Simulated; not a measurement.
# Ba2Cu4O4, PBEsol: a self-consistent calculation at fixed positions

Program: an electronic-structure code (development build), plane waves with its own PAW datasets. The cell matches entry 2002215 of the Crystallography Open Database, at 1.016 times its volume per atom.

## Input

Lengths are in Å, energies in eV and positions fractional. Keys for the starting density, mixing and convergence are left out.

```yaml
crystal:
  lattice:
    - [0.0, 5.753095, 0.0]
    - [5.753095, 0.0, 0.0]
    - [2.876548, 2.876548, -5.059345]
  atoms:
    - { symbol: Ba, position: [0.875, 0.125, 0.75] }
    - { symbol: Ba, position: [0.125, 0.875, 0.25] }
    - { symbol: Cu, position: [0.5, 0.5, 0.0] }
    - { symbol: Cu, position: [0.5, 0.0, 0.5] }
    - { symbol: Cu, position: [0.0, 0.5, 0.0] }
    - { symbol: Cu, position: [0.5, 0.5, 0.5] }
    - { symbol: O, position: [0.385, 0.135, 0.73] }
    - { symbol: O, position: [0.135, 0.385, 0.23] }
    - { symbol: O, position: [0.615, 0.865, 0.27] }
    - { symbol: O, position: [0.865, 0.615, 0.77] }
kpoints:
  mp_grid: { grid: [4, 4, 4], shift: [0.0, 0.0, 0.0] }
magnetization:
  spin_polarized: false
scf:
  occupations: { method: cold, width: 0.0276 }
  lower_state_search: "off"
hamiltonian:
  pseudopotentials: { kind: paw }
  xc: pbesol
basis:
  ecutwfc: 420
```

## Result

- Free energy: -40327.0347 eV per cell, -4032.7035 eV per atom (its zero depends on the PAW datasets)
- Energy extrapolated to zero smearing: -40327.0347 eV per cell
- Valence electrons: 120
- k-points at the start of the run: 13
- Spin: not polarised

Electrons near each atom are the smooth valence density's integral over a sphere (radii in Å: Ba 1.40, Cu 1.40, O 0.95). The spheres may overlap, only waves up to 11 Å⁻¹ are summed, and the values aren't ionic charges.

| Atom | Electrons |
|---|---|
| Ba 1 | 7.38 |
| Ba 2 | 7.38 |
| Cu 3 | 19.05 |
| Cu 4 | 19.05 |
| Cu 5 | 19.05 |
| Cu 6 | 19.05 |
| O 7 | 5.64 |
| O 8 | 5.64 |
| O 9 | 5.64 |
| O 10 | 5.64 |

Long-wave Fourier components of the smooth valence density, as its integral over the cell times exp(-iG·r), in electrons:

| h k l | d, Å | Re | Im |
|---|---|---|---|
| 0 1 0 | 5.001 | -25.9 | 0.00 |
| 0 1 1 | 5.001 | -25.9 | 0.00 |
| 1 0 0 | 5.001 | -25.9 | 0.00 |
| 1 0 1 | 5.001 | 25.9 | 0.00 |
| 1 1 0 | 3.170 | -10.8 | 0.00 |
| 1 1 2 | 3.170 | 10.8 | 0.00 |
| 1 -1 1 | 3.170 | 10.8 | 0.00 |
| 1 -1 -1 | 3.170 | -10.8 | 0.00 |
| 0 1 2 | 2.910 | -35.4 | 0.00 |
| 0 1 -1 | 2.910 | -35.4 | 0.00 |
| 1 0 2 | 2.910 | -35.4 | 0.00 |
| 1 0 -1 | 2.910 | 35.4 | 0.00 |
| 0 2 1 | 2.877 | 23.8 | 0.00 |
| 2 0 1 | 2.877 | -23.8 | 0.00 |

This state isn't known to be the ground state.
